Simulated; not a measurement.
# SbY3, a composed functional: a self-consistent calculation at fixed positions

Program: an electronic-structure code (development build), plane waves with its own PAW datasets. The cell is a known structure type with other elements put in, then strained and with its atoms displaced. It was generated, and needn't be a real material.

## Input

Lengths are in Å, energies in eV and positions fractional. Keys for the starting density, mixing and convergence are left out.

```yaml
crystal:
  lattice:
    - [4.667362, -0.004973, 0.087997]
    - [-0.004973, 4.865211, -0.04862]
    - [0.087997, -0.04862, 4.937627]
  atoms:
    - { symbol: Sb, position: [0.005873, 0.007195, 0.999191] }
    - { symbol: "Y", position: [0.011122, 0.510342, 0.492133] }
    - { symbol: "Y", position: [0.494594, 0.982216, 0.47166] }
    - { symbol: "Y", position: [0.470485, 0.516236, 0.999159] }
kpoints:
  mp_grid: { grid: [4, 4, 4], shift: [0.0, 0.0, 0.0] }
magnetization:
  spin_polarized: false
scf:
  occupations: { method: fermi_dirac, width: 0.1341 }
  lower_state_search: "off"
hamiltonian:
  pseudopotentials: { kind: paw }
  xc: { exchange: { slater: 0.54, rpbe: 0.46 }, correlation: pbe }
basis:
  ecutwfc: 420
```

## Result

- Free energy: -17696.3904 eV per cell, -4424.0976 eV per atom (its zero depends on the PAW datasets)
- Energy extrapolated to zero smearing: -17696.2302 eV per cell
- Valence electrons: 48
- k-points at the start of the run: 36
- Spin: not polarised

Electrons near each atom are the smooth valence density's integral over a sphere (radii in Å: Sb 1.40, Y 1.40). The spheres may overlap, only waves up to 11 Å⁻¹ are summed, and the values aren't ionic charges.

| Atom | Electrons |
|---|---|
| Sb 1 | 13.11 |
| Y 2 | 8.95 |
| Y 3 | 8.95 |
| Y 4 | 8.95 |

Long-wave Fourier components of the smooth valence density, as its integral over the cell times exp(-iG·r), in electrons:

| h k l | d, Å | Re | Im |
|---|---|---|---|
| 0 0 1 | 4.934 | 4.10 | -1.74 |
| 0 1 0 | 4.864 | 3.95 | 1.70 |
| 1 0 0 | 4.665 | 4.03 | -2.71 |
| 0 1 -1 | 3.499 | 3.92 | -0.14 |
| 1 0 1 | 3.454 | 3.88 | -0.05 |
| 0 1 1 | 3.430 | 4.20 | -1.63 |
| 1 -1 0 | 3.370 | 3.66 | 2.27 |
| 1 1 0 | 3.364 | 3.97 | -0.36 |
| 1 0 -1 | 3.330 | 3.97 | -1.61 |
| 1 -1 1 | 2.836 | 22.8 | 2.24 |
| 1 1 1 | 2.796 | 22.4 | 0.90 |
| 1 1 -1 | 2.763 | 22.2 | -1.36 |
| 1 -1 -1 | 2.732 | 21.7 | -0.11 |
| 0 0 2 | 2.467 | 19.2 | 1.96 |

This state isn't known to be the ground state.
